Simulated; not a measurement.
# Ge4Ce2, PBE: a self-consistent calculation at fixed positions

Program: an electronic-structure code (development build), plane waves with its own PAW datasets. The cell is strained, with displaced atoms. It was generated, and needn't be a real material.

## Input

Lengths are in Å, energies in eV and positions fractional. Keys for the starting density, mixing and convergence are left out.

```yaml
crystal:
  lattice:
    - [0.103579, 4.236805, -0.027855]
    - [4.206558, 0.103579, 0.025359]
    - [2.112356, 2.217109, -7.144787]
  atoms:
    - { symbol: Ge, position: [0.419692, 0.44747, 0.149301] }
    - { symbol: Ge, position: [0.190605, 0.668503, 0.679823] }
    - { symbol: Ge, position: [0.334401, 0.799982, 0.335868] }
    - { symbol: Ge, position: [0.570731, 0.607651, 0.846194] }
    - { symbol: Ce, position: [0.96856, 0.993479, 0.016295] }
    - { symbol: Ce, position: [0.716702, 0.307675, 0.499333] }
kpoints:
  mp_grid: { grid: [5, 5, 3], shift: [0.0, 0.5, 0.0] }
magnetization:
  spin_polarized: false
scf:
  occupations: { method: fermi_dirac }
  lower_state_search: "off"
hamiltonian:
  pseudopotentials: { kind: paw }
  xc: pbe
basis:
  ecutwfc: 420
```

## Result

- Free energy: -30333.3519 eV per cell, -5055.5587 eV per atom (its zero depends on the PAW datasets)
- Energy extrapolated to zero smearing: -30333.1645 eV per cell
- Valence electrons: 80
- k-points at the start of the run: 38
- Spin: not polarised

Electrons near each atom are the smooth valence density's integral over a sphere (radii in Å: Ge 1.40, Ce 1.40). The spheres may overlap, only waves up to 11 Å⁻¹ are summed, and the values aren't ionic charges.

| Atom | Electrons |
|---|---|
| Ge 1 | 13.44 |
| Ge 2 | 13.25 |
| Ge 3 | 13.28 |
| Ge 4 | 13.43 |
| Ce 5 | 9.42 |
| Ce 6 | 9.36 |

Long-wave Fourier components of the smooth valence density, as the integral over the cell of the density times exp(-iG·r), in electrons:

| h k l | d, Å | Re | Im |
|---|---|---|---|
| 0 0 1 | 7.143 | 2.79 | -0.26 |
| 1 0 1 | 4.073 | -9.21 | 11.1 |
| 0 1 0 | 4.045 | -17.0 | 17.7 |
| 1 0 0 | 4.043 | -16.2 | -12.6 |
| 0 1 1 | 4.018 | -9.72 | -8.37 |
| 0 0 2 | 3.571 | -7.03 | -0.20 |
| 1 0 2 | 3.185 | 1.53 | 7.41 |
| 0 1 -1 | 3.171 | 4.66 | 4.23 |
| 1 0 -1 | 3.142 | 2.81 | -2.57 |
| 0 1 2 | 3.131 | -0.31 | -8.32 |
| 1 1 1 | 3.058 | 0.30 | -0.60 |
| 1 -1 0 | 2.912 | 0.60 | 5.54 |
| 1 1 2 | 2.812 | 24.2 | -2.11 |
| 1 1 0 | 2.811 | 30.3 | -0.89 |

This state isn't known to be the ground state. Spin polarisation was switched off, and a magnetic state may lie much lower.
